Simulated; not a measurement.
# NiO, r2SCAN: a self-consistent calculation at fixed positions

Program: an electronic-structure code (development build), plane waves with its own PAW datasets. The cell is a known structure type with other elements put in, at an estimated volume. It was generated, and needn't be a real material.

## Input

Lengths are in Å, energies in eV and positions fractional. Keys for the starting density, mixing and convergence are left out.

```yaml
crystal:
  lattice:
    - [0.0, 2.17672842, 2.17672842]
    - [2.17672842, 0.0, 2.17672842]
    - [2.17672842, 2.17672842, 0.0]
  atoms:
    - { symbol: Ni, position: [0.0, 0.0, 0.0], spin: 2.0 }
    - { symbol: O, position: [0.25, 0.25, 0.25] }
kpoints:
  mp_grid: { grid: [7, 7, 7], shift: [0.0, 0.0, 0.0] }
magnetization:
  spin_polarized: true
scf:
  occupations: { method: gaussian, width: 0.0406 }
hamiltonian:
  pseudopotentials: { kind: paw }
  xc: r2scan
basis:
  ecutwfc: 500
```

## Result

- Free energy: -6412.8815 eV per cell, -3206.4407 eV per atom (its zero depends on the PAW datasets)
- Energy extrapolated to zero smearing: -6412.8810 eV per cell
- Valence electrons: 24
- k-points at the start of the run: 20
- Spin: collinear
- Total spin moment of the cell: about 2.0 μB

Electrons near each atom are the smooth valence density's integral over a sphere (radii in Å: Ni 1.38, O 0.95). The spheres may overlap, only waves up to 11 Å⁻¹ are summed, and the values aren't ionic charges. The spin moments are the program's own, from other spheres that don't overlap.

| Atom | Electrons | Spin moment, μB |
|---|---|---|
| Ni 1 | 18.30 | 1.57 |
| O 2 | 5.81 | 0.37 |

Long-wave Fourier components of the smooth valence density, as its integral over the cell times exp(-iG·r), in electrons:

| h k l | d, Å | Re | Im |
|---|---|---|---|
| 0 0 1 | 2.514 | 12.3 | -3.93 |
| 0 1 0 | 2.514 | 12.3 | -3.93 |
| 1 0 0 | 2.514 | 12.3 | -3.93 |
| 1 1 1 | 2.514 | 12.3 | 3.93 |
| 0 1 1 | 2.177 | 7.84 | 0.00 |
| 1 0 1 | 2.177 | 7.84 | 0.00 |
| 1 1 0 | 2.177 | 7.84 | 0.00 |
| 0 1 -1 | 1.539 | 10.0 | 0.00 |
| 1 0 -1 | 1.539 | 10.0 | 0.00 |
| 1 1 2 | 1.539 | 10.0 | 0.00 |
| 1 2 1 | 1.539 | 10.0 | 0.00 |
| 1 -1 0 | 1.539 | 10.0 | 0.00 |
| 2 1 1 | 1.539 | 10.0 | 0.00 |
| 0 1 2 | 1.313 | 6.55 | 1.27 |

This state isn't known to be the ground state.
